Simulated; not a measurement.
# SiC, PBE: a self-consistent calculation at fixed positions

Program: an electronic-structure code (development build), plane waves with its own PAW datasets. The cell is strained, with displaced atoms. It was generated, and needn't be a real material.

## Input

Lengths are in Å, energies in eV and positions fractional. Keys for the starting density, mixing and convergence are left out.

```yaml
crystal:
  lattice:
    - [-0.121751, 2.250778, 2.107907]
    - [2.070324, -0.107267, 2.093423]
    - [2.021149, 2.187119, -0.058093]
  atoms:
    - { symbol: Si, position: [0.997322, 0.016084, 0.977546] }
    - { symbol: C, position: [0.254817, 0.284415, 0.234069] }
kpoints:
  mp_grid: { grid: [7, 7, 7], shift: [0.0, 0.0, 0.0] }
magnetization:
  spin_polarized: false
scf:
  occupations: { method: fermi_dirac, width: 0.0239 }
  lower_state_search: "off"
hamiltonian:
  pseudopotentials: { kind: paw }
  xc: pbe
basis:
  ecutwfc: 420
```

## Result

- Free energy: -886.9446 eV per cell, -443.4723 eV per atom (its zero depends on the PAW datasets)
- Energy extrapolated to zero smearing: -886.9446 eV per cell
- Valence electrons: 8
- k-points at the start of the run: 172
- Spin: not polarised

Electrons near each atom are the smooth valence density's integral over a sphere (radii in Å: Si 1.40, C 1.06). The spheres may overlap, only waves up to 11 Å⁻¹ are summed, and the values aren't ionic charges.

| Atom | Electrons |
|---|---|
| Si 1 | 4.57 |
| C 2 | 4.27 |

Long-wave Fourier components of the smooth valence density, as its integral over the cell times exp(-iG·r), in electrons:

| h k l | d, Å | Re | Im |
|---|---|---|---|
| 1 0 0 | 2.577 | 0.57 | -2.16 |
| 0 1 0 | 2.549 | 0.14 | -2.15 |
| 0 0 1 | 2.481 | 0.72 | -1.94 |
| 1 1 1 | 2.391 | 0.70 | 1.88 |
| 1 0 1 | 2.267 | -1.39 | -0.08 |
| 1 1 0 | 2.128 | -1.23 | 0.31 |
| 0 1 1 | 2.101 | -1.23 | 0.17 |
| 1 -1 0 | 1.605 | 0.45 | 0.10 |
| 0 1 -1 | 1.569 | 0.35 | -0.12 |
| 2 1 1 | 1.535 | 0.34 | -0.09 |
| 1 0 -1 | 1.522 | 0.32 | -0.03 |
| 1 1 2 | 1.484 | 0.25 | -0.05 |
| 1 2 1 | 1.469 | 0.21 | -0.12 |
| 1 -1 1 | 1.384 | -0.15 | -0.27 |

This state isn't known to be the ground state.
